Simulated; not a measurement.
# SrFe2Sb2, PBEsol with spin-orbit coupling: a self-consistent calculation at fixed positions

Program: an electronic-structure code (development build), plane waves with its own PAW datasets. The cell is a known structure type with other elements put in, then strained and with its atoms displaced. It was generated, and needn't be a real material.

## Input

Lengths are in Å, energies in eV and positions fractional. Keys for the starting density, mixing and convergence are left out.

```yaml
crystal:
  lattice:
    - [-3.062295, 2.76569, -0.024048]
    - [0.081569, 2.794563, 6.059056]
    - [3.148827, 2.853175, 0.010704]
  atoms:
    - { symbol: Sr, position: [0.033904, 0.969041, 0.10364] }
    - { symbol: Fe, position: [0.801494, 0.51528, 0.26676] }
    - { symbol: Fe, position: [0.252948, 0.493608, 0.777785] }
    - { symbol: Sb, position: [0.632549, 0.751387, 0.66241] }
    - { symbol: Sb, position: [0.336884, 0.267751, 0.35399] }
kpoints:
  mp_grid: { grid: [5, 3, 5], shift: [0.0, 0.5, 0.0] }
magnetization:
  noncollinear: true
  spin_orbit: true
scf:
  occupations: { method: gaussian, width: 0.0636 }
hamiltonian:
  pseudopotentials: { kind: paw_fr }
  xc: pbesol
basis:
  ecutwfc: 420
```

## Result

- Free energy: -25211.5154 eV per cell, -5042.3031 eV per atom (its zero depends on the PAW datasets)
- Energy extrapolated to zero smearing: -25211.5070 eV per cell
- Valence electrons: 72
- k-points at the start of the run: 38
- Spin: spinor wavefunctions, with every site's spin moment under 0.01 μB

Electrons near each atom are the smooth valence density's integral over a sphere (radii in Å: Sr 1.40, Fe 1.40, Sb 1.40). The spheres may overlap, only waves up to 11 Å⁻¹ are summed, and the values aren't ionic charges.

| Atom | Electrons |
|---|---|
| Sr 1 | 8.14 |
| Fe 2 | 15.83 |
| Fe 3 | 15.75 |
| Sb 4 | 13.40 |
| Sb 5 | 13.44 |

Long-wave Fourier components of the smooth valence density, as its integral over the cell times exp(-iG·r), in electrons:

| h k l | d, Å | Re | Im |
|---|---|---|---|
| 0 1 0 | 6.065 | -22.8 | 2.44 |
| 0 1 1 | 3.998 | -10.8 | -0.97 |
| 0 0 1 | 3.987 | -6.46 | -3.26 |
| 1 0 0 | 3.903 | -2.93 | -3.18 |
| 1 1 0 | 3.875 | -16.0 | 0.42 |
| 1 0 -1 | 3.104 | -0.53 | 5.49 |
| 0 2 0 | 3.033 | 9.25 | 2.66 |
| 0 2 1 | 2.929 | 13.2 | -2.67 |
| 0 1 -1 | 2.916 | 15.4 | 2.93 |
| 1 -1 0 | 2.898 | 16.2 | 0.77 |
| 1 2 0 | 2.864 | 22.0 | -0.96 |
| 1 1 1 | 2.808 | -0.91 | 4.37 |
| 1 -1 -1 | 2.777 | 25.6 | 0.88 |
| 1 1 -1 | 2.750 | 22.9 | 1.05 |

A later search on this cell and these settings reached a lower state, so the state above isn't the ground state.
